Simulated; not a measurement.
# S2F2Nb2, PBE with spin-orbit coupling: a self-consistent calculation at fixed positions

Program: an electronic-structure code (development build), plane waves with its own PAW datasets. The cell is a known structure type with other elements put in, then strained and with its atoms displaced. It was generated, and needn't be a real material.

## Input

Lengths are in Å, energies in eV and positions fractional. Keys for the starting density, mixing and convergence are left out.

```yaml
crystal:
  lattice:
    - [3.629921, -0.038779, 0.010475]
    - [-0.038779, 3.592948, 0.101759]
    - [0.018744, 0.182088, 6.306537]
  atoms:
    - { symbol: S, position: [0.235334, 0.254744, 0.637549] }
    - { symbol: S, position: [0.65155, 0.710385, 0.339853] }
    - { symbol: F, position: [0.724549, 0.222108, 0.027091] }
    - { symbol: F, position: [0.261522, 0.735411, 0.98324] }
    - { symbol: Nb, position: [0.28382, 0.249415, 0.253617], spin: 1, spin_axis: [0.99994, -0.01068, 0.00289] }
    - { symbol: Nb, position: [0.743196, 0.732562, 0.774063], spin: 1, spin_axis: [0.99994, -0.01068, 0.00289] }
kpoints:
  mp_grid: { grid: [5, 5, 3], shift: [0.5, 0.5, 0.0] }
magnetization:
  noncollinear: true
  spin_orbit: true
scf:
  occupations: { method: fermi_dirac }
hamiltonian:
  pseudopotentials: { kind: paw_fr }
  xc: pbe
basis:
  ecutwfc: 420
```

## Result

- Free energy: -12528.5876 eV per cell, -2088.0979 eV per atom (its zero depends on the PAW datasets)
- Energy extrapolated to zero smearing: -12528.4963 eV per cell
- Valence electrons: 52
- k-points at the start of the run: 75
- Spin: spinor wavefunctions
- Total spin moment of the cell: about (0.1, 2.0, 1.1) μB

Electrons near each atom are the smooth valence density's integral over a sphere (radii in Å: S 1.32, F 0.96, Nb 1.40). The spheres may overlap, only waves up to 11 Å⁻¹ are summed, and the values aren't ionic charges. The spin moments are the program's own, under a smooth weight round each atom that overlaps its neighbours', so an atom can show some of a neighbour's spin and they needn't add up to the total.

| Atom | Electrons | Spin moment (x, y, z), μB |
|---|---|---|
| S 1 | 5.52 | 0.00, 0.04, 0.02 |
| S 2 | 5.72 | 0.00, 0.05, 0.03 |
| F 3 | 6.74 | 0.01, 0.11, 0.06 |
| F 4 | 6.74 | 0.01, 0.11, 0.06 |
| Nb 5 | 11.57 | 0.03, 0.48, 0.25 |
| Nb 6 | 11.14 | 0.04, 0.82, 0.43 |

Long-wave Fourier components of the smooth valence density, as its integral over the cell times exp(-iG·r), in electrons:

| h k l | d, Å | Re | Im |
|---|---|---|---|
| 0 0 1 | 6.299 | 8.43 | -1.00 |
| 1 0 0 | 3.629 | -5.18 | -0.52 |
| 0 1 0 | 3.588 | -1.31 | -0.10 |
| 0 1 1 | 3.197 | -10.4 | 1.29 |
| 1 0 1 | 3.154 | -8.90 | 4.77 |
| 0 0 2 | 3.149 | -5.02 | 1.56 |
| 1 0 -1 | 3.135 | 7.79 | -1.27 |
| 0 1 -1 | 3.044 | 11.5 | 2.10 |
| 1 -1 0 | 2.580 | 4.98 | 0.20 |
| 1 1 0 | 2.524 | -4.15 | 0.52 |
| 0 1 2 | 2.437 | -5.81 | -0.81 |
| 1 -1 -1 | 2.418 | -10.1 | 0.13 |
| 1 0 2 | 2.387 | -0.67 | -1.35 |
| 1 1 1 | 2.380 | 11.1 | 1.55 |

This state isn't known to be the ground state.
